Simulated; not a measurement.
# Ce4Sb3Au4, r2SCAN: a self-consistent calculation at fixed positions

Program: an electronic-structure code (development build), plane waves with its own PAW datasets. The cell is a crystal's, with a point defect. It was generated, and needn't be a real material.

## Input

Lengths are in Å, energies in eV and positions fractional. Keys for the starting density, mixing and convergence are left out.

```yaml
crystal:
  lattice:
    - [4.624382, 0.044454, 0.070232]
    - [-2.273688, 4.13646, 0.006655]
    - [0.253204, 0.173889, 16.693389]
  atoms:
    - { symbol: Ce, position: [0.980728, 0.980239, 0.011362] }
    - { symbol: Ce, position: [0.037708, 0.033161, 0.504396] }
    - { symbol: Sb, position: [0.695222, 0.349709, 0.61209] }
    - { symbol: Sb, position: [0.342662, 0.671374, 0.382403] }
    - { symbol: Sb, position: [0.635841, 0.336172, 0.887446] }
    - { symbol: Au, position: [0.611704, 0.332805, 0.161239] }
    - { symbol: Au, position: [0.294707, 0.64778, 0.663334] }
    - { symbol: Au, position: [0.646351, 0.332434, 0.348574] }
    - { symbol: Au, position: [0.364596, 0.689526, 0.842323] }
    - { symbol: Ce, position: [0.016867, 0.004363, 0.24651] }
    - { symbol: Ce, position: [0.978641, 0.993548, 0.751594] }
kpoints:
  mp_grid: { grid: [5, 4, 1], shift: [0.5, 0.0, 0.5] }
magnetization:
  spin_polarized: false
scf:
  occupations: { method: fermi_dirac }
  lower_state_search: standard
hamiltonian:
  pseudopotentials: { kind: paw }
  xc: r2scan
basis:
  ecutwfc: 500
```

## Result

- Free energy: -98517.3917 eV per cell, -8956.1265 eV per atom (its zero depends on the PAW datasets)
- Energy extrapolated to zero smearing: -98516.8459 eV per cell
- Valence electrons: 169
- k-points at the start of the run: 11
- Spin: not polarised

Electrons near each atom are the smooth valence density's integral over a sphere (radii in Å: Ce 1.40, Sb 1.40, Au 1.40). The spheres may overlap, only waves up to 11 Å⁻¹ are summed, and the values aren't ionic charges.

| Atom | Electrons |
|---|---|
| Ce 1 | 9.16 |
| Ce 2 | 9.23 |
| Sb 3 | 13.24 |
| Sb 4 | 13.22 |
| Sb 5 | 13.21 |
| Au 6 | 17.83 |
| Au 7 | 17.96 |
| Au 8 | 17.94 |
| Au 9 | 17.97 |
| Ce 10 | 9.25 |
| Ce 11 | 9.28 |

Long-wave Fourier components of the smooth valence density, as its integral over the cell times exp(-iG·r), in electrons:

| h k l | d, Å | Re | Im |
|---|---|---|---|
| 0 0 1 | 16.685 | -10.9 | 9.19 |
| 0 0 2 | 8.343 | -23.5 | 12.8 |
| 0 0 3 | 5.562 | 5.93 | 7.75 |
| 0 0 4 | 4.171 | -43.5 | 3.46 |
| 0 1 0 | 4.157 | -19.0 | -9.41 |
| 1 0 0 | 4.072 | -23.9 | 4.93 |
| 0 1 1 | 4.053 | -17.5 | -7.82 |
| 0 1 -1 | 4.015 | 30.5 | 1.19 |
| 1 -1 0 | 4.009 | -11.6 | -13.0 |
| 1 0 1 | 3.989 | 16.5 | 8.87 |
| 1 0 -1 | 3.923 | -20.1 | 5.06 |
| 1 -1 1 | 3.912 | -16.3 | -15.5 |
| 1 -1 -1 | 3.883 | 33.8 | 2.26 |
| 0 1 2 | 3.751 | -1.50 | -6.85 |

This state isn't known to be the ground state.
